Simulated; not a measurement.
# EuCl2, LDA +U with spin-orbit coupling: a self-consistent calculation at fixed positions

Program: an electronic-structure code (development build), plane waves with its own PAW datasets. The cell is a known structure type with other elements put in, at an estimated volume. It was generated, and needn't be a real material.

## Input

Lengths are in Å, energies in eV and positions fractional. Keys for the starting density, mixing and convergence are left out.

```yaml
crystal:
  lattice:
    - [0.0, 3.48987091, 3.48987091]
    - [3.48987091, 0.0, 3.48987091]
    - [3.48987091, 3.48987091, 0.0]
  atoms:
    - { symbol: Eu, position: [0.0, 0.0, 0.0] }
    - { symbol: Cl, position: [0.25, 0.25, 0.25] }
    - { symbol: Cl, position: [0.75, 0.75, 0.75] }
kpoints:
  mp_grid: { grid: [5, 5, 5], shift: [0.0, 0.0, 0.0] }
magnetization:
  noncollinear: true
  spin_orbit: true
scf:
  occupations: { method: fermi_dirac, width: 0.0387 }
hamiltonian:
  pseudopotentials: { kind: paw_fr }
  xc: lda
  hubbard:
    projectors: all-electron-ortho-atomic
    sites: [{ species: Eu, l: f, u_eff: 2.8 }]
basis:
  ecutwfc: 420
```

## Result

- Free energy: -10663.0412 eV per cell, -3554.3471 eV per atom (its zero depends on the PAW datasets)
- Energy extrapolated to zero smearing: -10663.0148 eV per cell
- Valence electrons: 31
- k-points at the start of the run: 63 (the crystal's symmetry wasn't imposed)
- Spin: spinor wavefunctions, with every site's spin moment under 0.01 μB

Electrons near each atom are the smooth valence density's integral over a sphere (radii in Å: Eu 1.40, Cl 1.28). The spheres may overlap, only waves up to 11 Å⁻¹ are summed, and the values aren't ionic charges.

| Atom | Electrons |
|---|---|
| Eu 1 | 14.70 |
| Cl 2 | 6.20 |
| Cl 3 | 6.20 |

Eigenvalues of the Hubbard occupation matrices (spin and orbital together):

- Eu 1 4f: 0.00 0.00 0.00 0.00 0.01 0.01 0.43 0.43 1.00 1.00 1.00 1.00 1.00 1.00

Long-wave Fourier components of the smooth valence density, as the integral over the cell of the density times exp(-iG·r), in electrons:

| h k l | d, Å | Re | Im |
|---|---|---|---|
| 0 0 1 | 4.030 | 11.9 | 0.00 |
| 0 1 0 | 4.030 | 11.9 | 0.00 |
| 1 0 0 | 4.030 | 11.9 | 0.00 |
| 1 1 1 | 4.030 | 11.9 | 0.00 |
| 0 1 1 | 3.490 | 2.44 | 0.00 |
| 1 0 1 | 3.490 | 2.44 | 0.00 |
| 1 1 0 | 3.490 | 2.44 | 0.00 |
| 1 2 1 | 2.468 | 13.0 | 0.00 |
| 2 1 1 | 2.468 | 13.0 | 0.00 |
| 0 1 -1 | 2.468 | 13.0 | 0.00 |
| 1 0 -1 | 2.468 | 13.0 | 0.00 |
| 1 1 2 | 2.468 | 13.0 | 0.00 |
| 1 -1 0 | 2.468 | 13.0 | 0.00 |
| 0 1 2 | 2.104 | 6.53 | 0.00 |

A later search on this cell and these settings reached a state 2231 meV per atom lower, so the state above isn't the ground state.
